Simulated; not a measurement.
# Pt4As8, r2SCAN: a self-consistent calculation at fixed positions

Program: an electronic-structure code (development build), plane waves with its own PAW datasets. The cell is strained, with displaced atoms. It was generated, and needn't be a real material.

## Input

Lengths are in Å, energies in eV and positions fractional. Keys for the starting density, mixing and convergence are left out.

```yaml
crystal:
  lattice:
    - [6.041733, 0.024872, -0.027678]
    - [0.024872, 6.124222, 0.001622]
    - [-0.027678, 0.001622, 6.081246]
  atoms:
    - { symbol: Pt, position: [0.998348, 0.000277, 9.6e-05] }
    - { symbol: Pt, position: [0.501454, 0.99859, 0.498191] }
    - { symbol: Pt, position: [0.501019, 0.49831, 0.006056] }
    - { symbol: Pt, position: [0.006088, 0.499994, 0.510094] }
    - { symbol: As, position: [0.390048, 0.379725, 0.383416] }
    - { symbol: As, position: [0.122359, 0.621316, 0.875759] }
    - { symbol: As, position: [0.882493, 0.112996, 0.612253] }
    - { symbol: As, position: [0.623759, 0.890174, 0.110413] }
    - { symbol: As, position: [0.615016, 0.621158, 0.619209] }
    - { symbol: As, position: [0.878022, 0.379899, 0.122021] }
    - { symbol: As, position: [0.11814, 0.882913, 0.383519] }
    - { symbol: As, position: [0.388902, 0.120557, 0.888748] }
kpoints:
  mp_grid: { grid: [3, 3, 3], shift: [0.0, 0.5, 0.0] }
magnetization:
  spin_polarized: false
scf:
  occupations: { method: fermi_dirac }
  lower_state_search: "off"
hamiltonian:
  pseudopotentials: { kind: paw }
  xc: r2scan
basis:
  ecutwfc: 500
```

## Result

- Free energy: -89070.5130 eV per cell, -7422.5428 eV per atom (its zero depends on the PAW datasets)
- Energy extrapolated to zero smearing: -89070.5079 eV per cell
- Valence electrons: 192
- k-points at the start of the run: 14
- Spin: not polarised

Electrons near each atom are the smooth valence density's integral over a sphere (radii in Å: Pt 1.40, As 1.40). The spheres may overlap, only waves up to 11 Å⁻¹ are summed, and the values aren't ionic charges.

| Atom | Electrons |
|---|---|
| Pt 1 | 17.18 |
| Pt 2 | 17.19 |
| Pt 3 | 17.19 |
| Pt 4 | 17.16 |
| As 5 | 14.19 |
| As 6 | 14.19 |
| As 7 | 14.19 |
| As 8 | 14.22 |
| As 9 | 14.16 |
| As 10 | 14.14 |
| As 11 | 14.18 |
| As 12 | 14.18 |

Long-wave Fourier components of the smooth valence density, as the integral over the cell of the density times exp(-iG·r), in electrons:

| h k l | d, Å | Re | Im |
|---|---|---|---|
| 0 1 0 | 6.124 | 1.23 | -0.35 |
| 0 0 1 | 6.081 | -0.19 | 0.29 |
| 1 0 0 | 6.041 | -1.10 | 0.84 |
| 1 1 0 | 4.319 | 1.52 | 2.69 |
| 0 1 1 | 4.316 | -1.41 | -1.74 |
| 0 1 -1 | 4.314 | 2.64 | 0.24 |
| 1 0 -1 | 4.306 | -1.92 | -0.06 |
| 1 -1 0 | 4.283 | -0.07 | 0.31 |
| 1 0 1 | 4.266 | -0.22 | 2.11 |
| 1 1 -1 | 3.531 | 14.2 | 2.14 |
| 1 -1 -1 | 3.513 | 15.0 | 0.29 |
| 1 1 1 | 3.511 | 12.8 | -1.04 |
| 1 -1 1 | 3.490 | 12.3 | -1.66 |
| 0 2 0 | 3.062 | 51.5 | 0.28 |

This state isn't known to be the ground state.
